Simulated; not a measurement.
# Ir4Pr2, r2SCAN: a self-consistent calculation at fixed positions

Program: an electronic-structure code (development build), plane waves with its own PAW datasets. The cell is a known structure type with other elements put in, at an estimated volume. It was generated, and needn't be a real material.

## Input

Lengths are in Å, energies in eV and positions fractional. Keys for the starting density, mixing and convergence are left out.

```yaml
crystal:
  lattice:
    - [0.0, 3.867931, 3.867931]
    - [3.867931, 0.0, 3.867931]
    - [3.867931, 3.867931, 0.0]
  atoms:
    - { symbol: Ir, position: [0.625, 0.625, 0.625] }
    - { symbol: Ir, position: [0.125, 0.625, 0.625] }
    - { symbol: Ir, position: [0.625, 0.625, 0.125] }
    - { symbol: Ir, position: [0.625, 0.125, 0.625] }
    - { symbol: Pr, position: [0.0, 0.0, 0.0] }
    - { symbol: Pr, position: [0.25, 0.25, 0.25] }
kpoints:
  mp_grid: { grid: [4, 4, 4], shift: [0.0, 0.0, 0.0] }
magnetization:
  spin_polarized: false
scf:
  occupations: { method: fermi_dirac }
  lower_state_search: standard
hamiltonian:
  pseudopotentials: { kind: paw }
  xc: r2scan
basis:
  ecutwfc: 500
```

## Result

- Free energy: -61694.7159 eV per cell, -10282.4526 eV per atom (its zero depends on the PAW datasets)
- Energy extrapolated to zero smearing: -61694.4020 eV per cell
- Valence electrons: 94
- k-points at the start of the run: 8
- Spin: not polarised

Electrons near each atom are the smooth valence density's integral over a sphere (radii in Å: Ir 1.40, Pr 1.40). The spheres may overlap, only waves up to 11 Å⁻¹ are summed, and the values aren't ionic charges.

| Atom | Electrons |
|---|---|
| Ir 1 | 16.03 |
| Ir 2 | 16.03 |
| Ir 3 | 16.03 |
| Ir 4 | 16.03 |
| Pr 5 | 10.46 |
| Pr 6 | 10.46 |

Long-wave Fourier components of the smooth valence density, as its integral over the cell times exp(-iG·r), in electrons:

| h k l | d, Å | Re | Im |
|---|---|---|---|
| 0 0 1 | 4.466 | -10.2 | 10.2 |
| 0 1 0 | 4.466 | -10.2 | 10.2 |
| 1 0 0 | 4.466 | -10.2 | 10.2 |
| 1 1 1 | 4.466 | -10.2 | -10.2 |
| 0 1 -1 | 2.735 | 9.41 | 0.00 |
| 1 0 -1 | 2.735 | 9.41 | 0.00 |
| 1 1 2 | 2.735 | 9.41 | 0.00 |
| 1 2 1 | 2.735 | 9.41 | 0.00 |
| 1 -1 0 | 2.735 | 9.41 | 0.00 |
| 2 1 1 | 2.735 | 9.41 | 0.00 |
| 0 1 2 | 2.333 | 14.0 | 14.0 |
| 0 2 1 | 2.333 | 14.0 | 14.0 |
| 1 0 2 | 2.333 | 14.0 | 14.0 |
| 1 1 -1 | 2.333 | 14.0 | -14.0 |

This state isn't known to be the ground state.
